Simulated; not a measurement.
# CdF6Rb2K, r2SCAN: a self-consistent calculation at fixed positions

Program: an electronic-structure code (development build), plane waves with its own PAW datasets. The cell is a known structure type with other elements put in, then strained and with its atoms displaced. It was generated, and needn't be a real material.

## Input

Lengths are in Å, energies in eV and positions fractional. Keys for the starting density, mixing and convergence are left out.

```yaml
crystal:
  lattice:
    - [-0.021962, 4.674095, 4.58976]
    - [4.536871, 0.114261, 4.453537]
    - [4.429601, 4.430602, 0.221531]
  atoms:
    - { symbol: Cd, position: [0.976268, 0.071097, 0.987909] }
    - { symbol: F, position: [0.77715, 0.236947, 0.200991] }
    - { symbol: F, position: [0.212335, 0.739106, 0.252247] }
    - { symbol: F, position: [0.212191, 0.797101, 0.827503] }
    - { symbol: F, position: [0.79387, 0.215566, 0.773392] }
    - { symbol: F, position: [0.215857, 0.229195, 0.788667] }
    - { symbol: F, position: [0.791224, 0.798088, 0.217904] }
    - { symbol: Rb, position: [0.272461, 0.203985, 0.2453] }
    - { symbol: Rb, position: [0.719829, 0.7441, 0.755734] }
    - { symbol: K, position: [0.501313, 0.474005, 0.551108] }
kpoints:
  mp_grid: { grid: [4, 4, 4], shift: [0.0, 0.0, 0.5] }
magnetization:
  spin_polarized: false
scf:
  occupations: { method: gaussian, width: 0.0959 }
  lower_state_search: "off"
hamiltonian:
  pseudopotentials: { kind: paw }
  xc: r2scan
basis:
  ecutwfc: 500
```

## Result

- Free energy: -21228.4899 eV per cell, -2122.8490 eV per atom (its zero depends on the PAW datasets)
- Energy extrapolated to zero smearing: -21228.4667 eV per cell
- Valence electrons: 89
- k-points at the start of the run: 32
- Spin: not polarised

Electrons near each atom are the smooth valence density's integral over a sphere (radii in Å: Cd 1.40, F 0.96, Rb 1.40, K 1.40). The spheres may overlap, only waves up to 11 Å⁻¹ are summed, and the values aren't ionic charges.

| Atom | Electrons |
|---|---|
| Cd 1 | 20.63 |
| F 2 | 6.90 |
| F 3 | 6.70 |
| F 4 | 6.71 |
| F 5 | 6.86 |
| F 6 | 6.85 |
| F 7 | 6.72 |
| Rb 8 | 7.44 |
| Rb 9 | 7.45 |
| K 10 | 7.93 |

Long-wave Fourier components of the smooth valence density, as its integral over the cell times exp(-iG·r), in electrons:

| h k l | d, Å | Re | Im |
|---|---|---|---|
| 1 0 0 | 5.308 | 16.7 | 2.40 |
| 1 1 1 | 5.277 | 20.8 | -3.58 |
| 0 1 0 | 5.095 | 16.1 | -8.30 |
| 0 0 1 | 4.935 | 19.2 | 2.79 |
| 0 1 1 | 4.492 | 25.2 | -7.28 |
| 1 0 1 | 4.483 | 23.2 | 1.16 |
| 1 1 0 | 4.400 | 24.0 | -4.03 |
| 2 1 1 | 3.275 | 19.1 | -0.24 |
| 1 -1 0 | 3.222 | 15.6 | 6.70 |
| 1 2 1 | 3.176 | 16.4 | 1.29 |
| 1 1 2 | 3.127 | 19.4 | -2.16 |
| 1 0 -1 | 3.111 | 19.0 | 2.41 |
| 0 1 -1 | 3.021 | 14.4 | -4.93 |
| 2 0 1 | 2.780 | 6.50 | 6.81 |

This state isn't known to be the ground state.
